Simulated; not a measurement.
# Cs2VF6Na, a composed functional: a self-consistent calculation at fixed positions

Program: an electronic-structure code (development build), plane waves with its own PAW datasets. The cell is a known structure type with other elements put in, at an estimated volume. It was generated, and needn't be a real material.

## Input

Lengths are in Å, energies in eV and positions fractional. Keys for the starting density, mixing and convergence are left out.

```yaml
crystal:
  lattice:
    - [0.0, 4.38829522, 4.38829522]
    - [4.38829522, 0.0, 4.38829522]
    - [4.38829522, 4.38829522, 0.0]
  atoms:
    - { symbol: Cs, position: [0.25, 0.25, 0.25] }
    - { symbol: Cs, position: [0.75, 0.75, 0.75] }
    - { symbol: V, position: [0.0, 0.0, 0.0] }
    - { symbol: F, position: [0.7769, 0.2231, 0.2231] }
    - { symbol: F, position: [0.2231, 0.7769, 0.2231] }
    - { symbol: F, position: [0.2231, 0.7769, 0.7769] }
    - { symbol: F, position: [0.7769, 0.2231, 0.7769] }
    - { symbol: F, position: [0.2231, 0.2231, 0.7769] }
    - { symbol: F, position: [0.7769, 0.7769, 0.2231] }
    - { symbol: Na, position: [0.5, 0.5, 0.5] }
kpoints:
  mp_grid: { grid: [4, 4, 4], shift: [0.0, 0.0, 0.0] }
magnetization:
  spin_polarized: false
scf:
  occupations: { method: cold, width: 0.0165 }
  lower_state_search: "off"
hamiltonian:
  pseudopotentials: { kind: paw }
  xc: { exchange: rpw86, correlation: pbe }
basis:
  ecutwfc: 420
```

## Result

- Free energy: -20784.1836 eV per cell, -2078.4184 eV per atom (its zero depends on the PAW datasets)
- Energy extrapolated to zero smearing: -20784.1827 eV per cell
- Valence electrons: 82
- k-points at the start of the run: 8
- Spin: not polarised

Electrons near each atom are the smooth valence density's integral over a sphere (radii in Å: Cs 1.40, V 1.40, F 0.96, Na 1.40). The spheres may overlap, only waves up to 11 Å⁻¹ are summed, and the values aren't ionic charges.

| Atom | Electrons |
|---|---|
| Cs 1 | 6.70 |
| Cs 2 | 6.70 |
| V 3 | 12.85 |
| F 4 | 6.71 |
| F 5 | 6.71 |
| F 6 | 6.71 |
| F 7 | 6.71 |
| F 8 | 6.71 |
| F 9 | 6.71 |
| Na 10 | 8.26 |

Long-wave Fourier components of the smooth valence density, as the integral over the cell of the density times exp(-iG·r), in electrons:

| h k l | d, Å | Re | Im |
|---|---|---|---|
| 0 0 1 | 5.067 | 9.43 | 0.00 |
| 0 1 0 | 5.067 | 9.43 | 0.00 |
| 1 0 0 | 5.067 | 9.43 | 0.00 |
| 1 1 1 | 5.067 | 9.43 | 0.00 |
| 0 1 1 | 4.388 | 20.6 | 0.00 |
| 1 0 1 | 4.388 | 20.6 | 0.00 |
| 1 1 0 | 4.388 | 20.6 | 0.00 |
| 0 1 -1 | 3.103 | 11.5 | 0.00 |
| 1 0 -1 | 3.103 | 11.5 | 0.00 |
| 1 1 2 | 3.103 | 11.5 | 0.00 |
| 1 2 1 | 3.103 | 11.5 | 0.00 |
| 1 -1 0 | 3.103 | 11.5 | 0.00 |
| 2 1 1 | 3.103 | 11.5 | 0.00 |
| 0 1 2 | 2.646 | -0.33 | 0.00 |

This state isn't known to be the ground state.
